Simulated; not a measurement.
# Ce4Cr4Ge12, PBE: a self-consistent calculation at fixed positions

Program: an electronic-structure code (development build), plane waves with its own PAW datasets. The cell is a slab in vacuum. It was generated, and needn't be a real material.

## Input

Lengths are in Å, energies in eV and positions fractional. Keys for the starting density, mixing and convergence are left out.

```yaml
crystal:
  lattice:
    - [6.111795, 0.0, 0.0]
    - [-0.001924, 5.689951, 0.0]
    - [0.0, 0.0, 22.818447]
  atoms:
    - { symbol: Ce, position: [0.228042, 0.78709, 0.189611] }
    - { symbol: Ce, position: [0.789458, 0.772238, 0.42577] }
    - { symbol: Ce, position: [0.258274, 0.274085, 0.055206] }
    - { symbol: Ce, position: [0.811599, 0.237807, 0.270037] }
    - { symbol: Cr, position: [0.727317, 0.998331, 0.122602] }
    - { symbol: Cr, position: [0.231749, 0.99665, 0.345807] }
    - { symbol: Cr, position: [0.765492, 0.527722, 0.129946] }
    - { symbol: Cr, position: [0.279448, 0.548857, 0.352788] }
    - { symbol: Ge, position: [0.037016, 0.203129, 0.154206] }
    - { symbol: Ge, position: [0.552673, 0.245324, 0.390639] }
    - { symbol: Ge, position: [0.079201, 0.727779, 0.074094] }
    - { symbol: Ge, position: [0.548504, 0.722802, 0.302565] }
    - { symbol: Ge, position: [0.802131, 0.305968, 0.032201] }
    - { symbol: Ge, position: [0.281287, 0.201334, 0.260703] }
    - { symbol: Ge, position: [0.500622, 0.787662, 0.074302] }
    - { symbol: Ge, position: [0.952062, 0.757206, 0.300648] }
    - { symbol: Ge, position: [0.495514, 0.240913, 0.15076] }
    - { symbol: Ge, position: [0.966078, 0.26231, 0.380518] }
    - { symbol: Ge, position: [0.779323, 0.744208, 0.196842] }
    - { symbol: Ge, position: [0.213143, 0.772385, 0.434749] }
kpoints:
  mp_grid: { grid: [3, 3, 1], shift: [0.0, 0.5, 0.0] }
magnetization:
  spin_polarized: false
scf:
  occupations: { method: fermi_dirac }
  lower_state_search: "off"
hamiltonian:
  pseudopotentials: { kind: paw }
  xc: pbe
basis:
  ecutwfc: 420
```

## Result

- Free energy: -91350.1799 eV per cell, -4567.5090 eV per atom (its zero depends on the PAW datasets)
- Energy extrapolated to zero smearing: -91349.6699 eV per cell
- Valence electrons: 272
- k-points at the start of the run: 5
- Spin: not polarised

Electrons near each atom are the smooth valence density's integral over a sphere (radii in Å: Ce 1.40, Cr 1.40, Ge 1.40). The spheres may overlap, only waves up to 11 Å⁻¹ are summed, and the values aren't ionic charges.

| Atom | Electrons |
|---|---|
| Ce 1 | 9.50 |
| Ce 2 | 9.42 |
| Ce 3 | 9.55 |
| Ce 4 | 9.47 |
| Cr 5 | 14.27 |
| Cr 6 | 13.78 |
| Cr 7 | 14.15 |
| Cr 8 | 13.67 |
| Ge 9 | 13.30 |
| Ge 10 | 12.91 |
| Ge 11 | 13.02 |
| Ge 12 | 13.17 |
| Ge 13 | 12.77 |
| Ge 14 | 13.08 |
| Ge 15 | 13.20 |
| Ge 16 | 13.25 |
| Ge 17 | 13.50 |
| Ge 18 | 13.13 |
| Ge 19 | 13.82 |
| Ge 20 | 13.15 |

Long-wave Fourier components of the smooth valence density, as its integral over the cell times exp(-iG·r), in electrons:

| h k l | d, Å | Re | Im |
|---|---|---|---|
| 0 0 1 | 22.818 | 22.3 | -189 |
| 0 0 2 | 11.409 | -26.2 | -10.5 |
| 0 0 3 | 7.606 | 17.2 | -70.4 |
| 1 0 0 | 6.112 | 10.7 | 3.86 |
| 1 0 1 | 5.904 | 0.05 | 18.2 |
| 1 0 -1 | 5.904 | -2.97 | 30.7 |
| 0 0 4 | 5.705 | -58.1 | -22.8 |
| 0 1 0 | 5.690 | 7.54 | 7.15 |
| 0 1 1 | 5.521 | 2.80 | -19.9 |
| 0 1 -1 | 5.521 | -8.35 | -2.93 |
| 1 0 2 | 5.388 | 31.0 | 4.29 |
| 1 0 -2 | 5.388 | -30.5 | -0.89 |
| 0 1 2 | 5.092 | -11.8 | -3.18 |
| 0 1 -2 | 5.092 | -4.10 | 1.14 |

This state isn't known to be the ground state.
